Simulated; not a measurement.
# Cs2H4MgIn2LiRu, r2SCAN +U: a self-consistent calculation at fixed positions

Program: an electronic-structure code (development build), plane waves with its own PAW datasets. The cell is a stack of two films. It was generated, and needn't be a real material.

## Input

Lengths are in Å, energies in eV and positions fractional. Keys for the starting density, mixing and convergence are left out.

```yaml
crystal:
  lattice:
    - [4.57294, 0.012897, -0.123137]
    - [-0.012897, -4.482259, -0.161001]
    - [-0.306425, 0.400648, 11.067246]
  atoms:
    - { symbol: Cs, position: [0.497154, 0.676357, 0.492947] }
    - { symbol: Cs, position: [0.458731, 0.647197, 0.137238] }
    - { symbol: H, position: [0.997534, 0.612181, 0.322162] }
    - { symbol: H, position: [0.478636, 0.112211, 0.312975] }
    - { symbol: Mg, position: [0.99625, 0.132012, 0.330662] }
    - { symbol: H, position: [0.999586, 0.150766, 0.13972] }
    - { symbol: H, position: [0.99811, 0.128092, 0.494785] }
    - { symbol: In, position: [0.645326, 0.177814, 0.878754] }
    - { symbol: In, position: [0.151953, 0.624222, 0.877647] }
    - { symbol: Li, position: [0.117789, 0.181896, 0.71967] }
    - { symbol: Ru, position: [0.649624, 0.685407, 0.719677] }
kpoints:
  mp_grid: { grid: [4, 4, 2], shift: [0.0, 0.0, 0.5] }
magnetization:
  spin_polarized: false
scf:
  occupations: { method: cold, width: 0.1322 }
  lower_state_search: "off"
hamiltonian:
  pseudopotentials: { kind: paw }
  xc: r2scan
  hubbard:
    projectors: all-electron-ortho-atomic
    sites: [{ species: Ru, l: d, u_eff: 2.79 }]
basis:
  ecutwfc: 500
```

## Result

- Free energy: -30677.2795 eV per cell, -2788.8436 eV per atom (its zero depends on the PAW datasets)
- Energy extrapolated to zero smearing: -30677.2799 eV per cell
- Valence electrons: 77
- k-points at the start of the run: 16
- Spin: not polarised

Electrons near each atom are the smooth valence density's integral over a sphere (radii in Å: Cs 1.40, H 0.66, Mg 1.40, In 1.40, Li 1.40, Ru 1.40). The spheres may overlap, only waves up to 11 Å⁻¹ are summed, and the values aren't ionic charges.

| Atom | Electrons |
|---|---|
| Cs 1 | 6.77 |
| Cs 2 | 6.72 |
| H 3 | 0.63 |
| H 4 | 0.63 |
| Mg 5 | 8.84 |
| H 6 | 0.60 |
| H 7 | 0.65 |
| In 8 | 11.43 |
| In 9 | 11.45 |
| Li 10 | 2.58 |
| Ru 11 | 15.13 |

Eigenvalues of the Hubbard occupation matrices (for one spin):

- Ru 11 4d: 0.55 0.84 0.84 0.89 0.89

Long-wave Fourier components of the smooth valence density, as its integral over the cell times exp(-iG·r), in electrons:

| h k l | d, Å | Re | Im |
|---|---|---|---|
| 0 0 1 | 11.033 | 5.66 | 17.4 |
| 0 0 2 | 5.517 | -14.1 | 17.8 |
| 1 0 0 | 4.568 | -6.60 | 7.25 |
| 0 1 0 | 4.473 | -5.55 | 9.07 |
| 1 0 -1 | 4.305 | 7.55 | 7.18 |
| 0 1 -1 | 4.254 | 6.88 | 6.62 |
| 1 0 1 | 4.141 | -10.7 | -12.3 |
| 0 1 1 | 4.045 | -14.2 | -10.4 |
| 0 0 3 | 3.678 | -4.60 | -0.63 |
| 1 0 -2 | 3.617 | -3.91 | -17.9 |
| 0 1 -2 | 3.604 | -12.1 | -7.57 |
| 1 0 2 | 3.427 | 0.29 | 3.58 |
| 0 1 2 | 3.358 | 10.9 | 2.25 |
| 1 -1 0 | 3.210 | 3.53 | 14.6 |

This state isn't known to be the ground state.
